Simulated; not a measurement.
# BiCl6Cs4, PBE: a self-consistent calculation at fixed positions

Program: an electronic-structure code (development build), plane waves with its own PAW datasets. The system is an isolated atom, molecule or cluster in a periodic box.

## Input

Lengths are in Å, energies in eV and positions fractional. Keys for the starting density, mixing and convergence are left out.

```yaml
crystal:
  lattice:
    - [15.578196, 0.0, 0.0]
    - [0.0, 14.012078, 0.0]
    - [0.0, 0.0, 15.464572]
  atoms:
    - { symbol: Bi, position: [0.45052235, 0.497761878, 0.433924377], spin: 0.0909 }
    - { symbol: Cl, position: [0.554900984, 0.370140252, 0.362605451], spin: 0.0909 }
    - { symbol: Cl, position: [0.408450175, 0.375616247, 0.558262035], spin: 0.0909 }
    - { symbol: Cl, position: [0.499581128, 0.629281411, 0.31061907], spin: 0.0909 }
    - { symbol: Cl, position: [0.350914009, 0.629413335, 0.505178232], spin: 0.0909 }
    - { symbol: Cl, position: [0.585036039, 0.558418436, 0.529380404], spin: 0.0909 }
    - { symbol: Cl, position: [0.321789475, 0.44341901, 0.325271838], spin: 0.0909 }
    - { symbol: Cs, position: [0.265816295, 0.695814702, 0.274914838], spin: 0.0909 }
    - { symbol: Cs, position: [0.425564182, 0.569320092, 0.725085162], spin: 0.0909 }
    - { symbol: Cs, position: [0.632557856, 0.304185298, 0.598132663], spin: 0.0909 }
    - { symbol: Cs, position: [0.734183705, 0.555312468, 0.34060888], spin: 0.0909 }
kpoints:
  mp_grid: { grid: [1, 1, 1], shift: [0.0, 0.0, 0.0] }
magnetization:
  spin_polarized: true
scf:
  occupations: { method: fermi_dirac }
hamiltonian:
  pseudopotentials: { kind: paw }
  xc: pbe
basis:
  ecutwfc: 420
```

## Result

- Free energy: -41569.8152 eV per cell, -3779.0741 eV per atom (its zero depends on the PAW datasets)
- Energy extrapolated to zero smearing: -41569.7209 eV per cell
- Valence electrons: 93
- k-points at the start of the run: 1
- Spin: collinear, with every site's spin moment under 0.01 μB

Electrons near each atom are the smooth valence density's integral over a sphere (radii in Å: Bi 1.40, Cl 1.28, Cs 1.40). The spheres may overlap, only waves up to 11 Å⁻¹ are summed, and the values aren't ionic charges.

| Atom | Electrons |
|---|---|
| Bi 1 | 12.59 |
| Cl 2 | 6.19 |
| Cl 3 | 6.19 |
| Cl 4 | 6.18 |
| Cl 5 | 6.20 |
| Cl 6 | 6.19 |
| Cl 7 | 6.17 |
| Cs 8 | 6.66 |
| Cs 9 | 6.66 |
| Cs 10 | 6.66 |
| Cs 11 | 6.66 |

Long-wave Fourier components of the smooth valence density, as its integral over the cell times exp(-iG·r), in electrons:

| h k l | d, Å | Re | Im |
|---|---|---|---|
| 1 0 0 | 15.578 | -61.3 | -11.9 |
| 0 0 1 | 15.465 | -58.0 | -22.1 |
| 0 1 0 | 14.012 | -67.4 | 6.06 |
| 1 0 1 | 10.975 | 35.9 | 11.3 |
| 1 0 -1 | 10.975 | 47.1 | -3.88 |
| 1 1 0 | 10.418 | 57.6 | 9.11 |
| 1 -1 0 | 10.418 | 35.5 | 7.21 |
| 0 1 1 | 10.384 | 53.6 | 19.0 |
| 0 1 -1 | 10.384 | 33.4 | -13.8 |
| 1 1 1 | 8.640 | -38.4 | -14.8 |
| 1 1 -1 | 8.640 | -34.3 | -0.35 |
| 1 -1 1 | 8.640 | -25.5 | -6.03 |
| 1 -1 -1 | 8.640 | -28.9 | 5.60 |
| 2 0 0 | 7.789 | 11.7 | 13.6 |

This state isn't known to be the ground state.
